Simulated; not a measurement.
# O4C4H2Li2, a composed functional: a self-consistent calculation at fixed positions

Program: an electronic-structure code (development build), plane waves with its own PAW datasets. The cell is a slab in vacuum. It was generated, and needn't be a real material.

## Input

Lengths are in Å, energies in eV and positions fractional. Keys for the starting density, mixing and convergence are left out.

```yaml
crystal:
  lattice:
    - [3.244794, 0.0, 0.0]
    - [0.267265, -7.209057, 0.0]
    - [0.0, 0.0, 19.99420783]
  atoms:
    - { symbol: O, position: [0.962182, 0.765832, 0.46067279] }
    - { symbol: O, position: [0.28537, 0.391269, 0.5417946] }
    - { symbol: O, position: [0.813023, 0.762165, 0.56207455] }
    - { symbol: O, position: [0.485567, 0.39141, 0.43661066] }
    - { symbol: C, position: [0.952247, 0.826127, 0.51660238] }
    - { symbol: C, position: [0.316412, 0.312228, 0.48849591] }
    - { symbol: C, position: [0.095565, 0.029213, 0.52558679] }
    - { symbol: C, position: [0.202384, 0.129947, 0.47246552] }
    - { symbol: H, position: [0.093244, 0.073371, 0.57487688] }
    - { symbol: H, position: [0.180755, 0.075341, 0.42512312] }
    - { symbol: Li, position: [0.503091, 0.655279, 0.42734092] }
    - { symbol: Li, position: [0.787374, 0.499947, 0.57473587] }
kpoints:
  mp_grid: { grid: [6, 3, 1], shift: [0.5, 0.0, 0.0] }
magnetization:
  spin_polarized: false
scf:
  occupations: { method: fermi_dirac }
  lower_state_search: "off"
hamiltonian:
  pseudopotentials: { kind: paw }
  xc: { exchange: slater, correlation: lyp }
efield:
  axis: 3
  dipole_correction: true
basis:
  ecutwfc: 420
```

## Result

- Free energy: -3571.9801 eV per cell, -297.6650 eV per atom (its zero depends on the PAW datasets)
- Energy extrapolated to zero smearing: -3571.9801 eV per cell
- Valence electrons: 48
- k-points at the start of the run: 9
- Spin: not polarised

Electrons near each atom are the smooth valence density's integral over a sphere (radii in Å: O 0.95, C 1.06, H 0.66, Li 1.40). The spheres may overlap, only waves up to 11 Å⁻¹ are summed, and the values aren't ionic charges.

| Atom | Electrons |
|---|---|
| O 1 | 6.08 |
| O 2 | 6.04 |
| O 3 | 6.18 |
| O 4 | 5.83 |
| C 5 | 6.52 |
| C 6 | 5.77 |
| C 7 | 4.60 |
| C 8 | 4.81 |
| H 9 | 0.92 |
| H 10 | 0.92 |
| Li 11 | 3.48 |
| Li 12 | 3.45 |

Long-wave Fourier components of the smooth valence density, as its integral over the cell times exp(-iG·r), in electrons:

| h k l | d, Å | Re | Im |
|---|---|---|---|
| 0 0 1 | 19.994 | -45.3 | 0.13 |
| 0 0 2 | 9.997 | 37.7 | -0.24 |
| 0 1 0 | 7.209 | -3.99 | 2.04 |
| 0 1 1 | 6.782 | 2.06 | -1.20 |
| 0 1 -1 | 6.782 | 4.75 | -2.35 |
| 0 0 3 | 6.665 | -26.8 | 0.32 |
| 0 1 2 | 5.847 | 0.53 | 0.08 |
| 0 1 -2 | 5.847 | -4.08 | 2.02 |
| 0 0 4 | 4.999 | 14.8 | -0.35 |
| 0 1 3 | 4.894 | -3.13 | 1.07 |
| 0 1 -3 | 4.894 | 2.11 | -1.08 |
| 0 1 4 | 4.108 | 5.19 | -2.02 |
| 0 1 -4 | 4.108 | 0.71 | -0.29 |
| 0 0 5 | 3.999 | -3.73 | 0.33 |

This state isn't known to be the ground state.
